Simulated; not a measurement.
# SeH4Ba2Al2Ge2, r2SCAN: a self-consistent calculation at fixed positions

Program: an electronic-structure code (development build), plane waves with its own PAW datasets. The cell is a stack of two films. It was generated, and needn't be a real material.

## Input

Lengths are in Å, energies in eV and positions fractional. Keys for the starting density, mixing and convergence are left out.

```yaml
crystal:
  lattice:
    - [4.210117, -0.024193, -0.032098]
    - [2.084106, 3.572062, -0.016151]
    - [-0.110614, -0.000407, 14.476931]
  atoms:
    - { symbol: Se, position: [0.214257, 0.079181, 0.112959] }
    - { symbol: H, position: [0.51969, 0.42316, 0.172931] }
    - { symbol: H, position: [0.874196, 0.733692, 0.059485] }
    - { symbol: Ba, position: [0.792833, 0.055842, 0.532384] }
    - { symbol: Ba, position: [0.798795, 0.049787, 0.893606] }
    - { symbol: Al, position: [0.470057, 0.730166, 0.374111] }
    - { symbol: Al, position: [0.429048, 0.750475, 0.724637] }
    - { symbol: Ge, position: [0.104398, 0.385321, 0.343545] }
    - { symbol: Ge, position: [0.143877, 0.373254, 0.698232] }
    - { symbol: H, position: [0.477081, 0.729101, 0.483573] }
    - { symbol: H, position: [0.472953, 0.702923, 0.842375] }
kpoints:
  mp_grid: { grid: [5, 5, 2], shift: [0.0, 0.0, 0.5] }
magnetization:
  spin_polarized: false
scf:
  occupations: { method: fermi_dirac, width: 0.0117 }
  lower_state_search: "off"
hamiltonian:
  pseudopotentials: { kind: paw }
  xc: r2scan
basis:
  ecutwfc: 500
```

## Result

- Free energy: -27157.0687 eV per cell, -2468.8244 eV per atom (its zero depends on the PAW datasets)
- Energy extrapolated to zero smearing: -27157.0669 eV per cell
- Valence electrons: 74
- k-points at the start of the run: 25
- Spin: not polarised

Electrons near each atom are the smooth valence density's integral over a sphere (radii in Å: Se 1.40, H 0.66, Ba 1.40, Al 1.40, Ge 1.40). The spheres may overlap, only waves up to 11 Å⁻¹ are summed, and the values aren't ionic charges.

| Atom | Electrons |
|---|---|
| Se 1 | 14.60 |
| H 2 | 0.42 |
| H 3 | 0.48 |
| Ba 4 | 7.42 |
| Ba 5 | 7.38 |
| Al 6 | 2.42 |
| Al 7 | 2.38 |
| Ge 8 | 13.06 |
| Ge 9 | 13.28 |
| H 10 | 0.75 |
| H 11 | 0.72 |

Long-wave Fourier components of the smooth valence density, as its integral over the cell times exp(-iG·r), in electrons:

| h k l | d, Å | Re | Im |
|---|---|---|---|
| 0 0 1 | 14.476 | -3.44 | -0.68 |
| 0 0 2 | 7.238 | -5.47 | -4.86 |
| 0 0 3 | 4.825 | 6.33 | -14.8 |
| 1 0 0 | 3.648 | 17.0 | -18.2 |
| 0 0 4 | 3.619 | -17.3 | -2.10 |
| 1 1 0 | 3.612 | -18.0 | -6.23 |
| 0 1 0 | 3.584 | 2.49 | -19.5 |
| 1 0 -1 | 3.549 | 4.20 | -0.90 |
| 1 0 1 | 3.527 | -11.4 | -4.42 |
| 1 1 -1 | 3.515 | 16.7 | -10.8 |
| 1 1 1 | 3.493 | -5.01 | -4.76 |
| 0 1 -1 | 3.479 | 15.6 | 5.33 |
| 0 1 1 | 3.479 | 11.7 | -1.51 |
| 1 0 -2 | 3.275 | 6.03 | 11.4 |

This state isn't known to be the ground state.
